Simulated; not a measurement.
# Lu2Sr2Cu2S6, a composed functional: a self-consistent calculation at fixed positions

Program: an electronic-structure code (development build), plane waves with its own PAW datasets. The cell is disordered. It was generated, and needn't be a real material.

## Input

Lengths are in Å, energies in eV and positions fractional. Keys for the starting density, mixing and convergence are left out.

```yaml
crystal:
  lattice:
    - [6.399258, 1.102568, -0.570416]
    - [0.107355, 5.639649, -0.804507]
    - [1.211387, 0.067195, 6.977257]
  atoms:
    - { symbol: Lu, position: [0.384144, 0.994786, 0.85989] }
    - { symbol: Lu, position: [0.259763, 0.687897, 0.361953] }
    - { symbol: Sr, position: [0.741423, 0.755696, 0.494625] }
    - { symbol: Sr, position: [0.973114, 0.382249, 0.093677] }
    - { symbol: Cu, position: [0.327838, 0.181745, 0.434429] }
    - { symbol: Cu, position: [0.042015, 0.727204, 0.796846] }
    - { symbol: S, position: [0.400925, 0.488976, 0.681621] }
    - { symbol: S, position: [0.932636, 0.909108, 0.165645] }
    - { symbol: S, position: [0.603549, 0.752872, 0.123103] }
    - { symbol: S, position: [0.607168, 0.368661, 0.909631] }
    - { symbol: S, position: [0.612093, 0.175747, 0.177649] }
    - { symbol: S, position: [0.954013, 0.313255, 0.609647] }
kpoints:
  mp_grid: { grid: [3, 3, 3], shift: [0.5, 0.5, 0.0] }
magnetization:
  spin_polarized: false
scf:
  occupations: { method: fermi_dirac, width: 0.0954 }
  lower_state_search: "off"
hamiltonian:
  pseudopotentials: { kind: paw }
  xc: { exchange: { rpw86: 0.13, rpbe: 0.87 }, correlation: lda }
basis:
  ecutwfc: 420
```

## Result

- Free energy: -55740.2369 eV per cell, -4645.0197 eV per atom (its zero depends on the PAW datasets)
- Energy extrapolated to zero smearing: -55740.1333 eV per cell
- Valence electrons: 144
- k-points at the start of the run: 14
- Spin: not polarised

Electrons near each atom are the smooth valence density's integral over a sphere (radii in Å: Lu 1.40, Sr 1.40, Cu 1.40, S 1.32). The spheres may overlap, only waves up to 11 Å⁻¹ are summed, and the values aren't ionic charges.

| Atom | Electrons |
|---|---|
| Lu 1 | 22.79 |
| Lu 2 | 22.84 |
| Sr 3 | 8.18 |
| Sr 4 | 8.21 |
| Cu 5 | 18.44 |
| Cu 6 | 18.33 |
| S 7 | 5.48 |
| S 8 | 5.53 |
| S 9 | 5.52 |
| S 10 | 5.47 |
| S 11 | 5.51 |
| S 12 | 5.25 |

Long-wave Fourier components of the smooth valence density, as its integral over the cell times exp(-iG·r), in electrons:

| h k l | d, Å | Re | Im |
|---|---|---|---|
| 0 0 1 | 6.981 | -6.23 | 3.37 |
| 1 0 0 | 6.349 | -8.17 | -38.3 |
| 0 1 0 | 5.524 | 9.46 | 19.6 |
| 1 0 1 | 4.982 | 2.36 | 21.3 |
| 1 1 0 | 4.687 | -13.4 | 7.93 |
| 0 1 -1 | 4.678 | 14.3 | -8.86 |
| 1 0 -1 | 4.456 | 2.78 | 13.6 |
| 0 1 1 | 4.053 | 5.11 | 8.26 |
| 1 1 -1 | 3.969 | -2.09 | 1.79 |
| 1 1 1 | 3.818 | 0.66 | -20.0 |
| 1 -1 0 | 3.790 | -24.6 | -25.5 |
| 1 -1 1 | 3.592 | 9.02 | -14.2 |
| 0 0 2 | 3.491 | -5.06 | 40.1 |
| 1 0 2 | 3.214 | 32.1 | -12.1 |

This state isn't known to be the ground state.
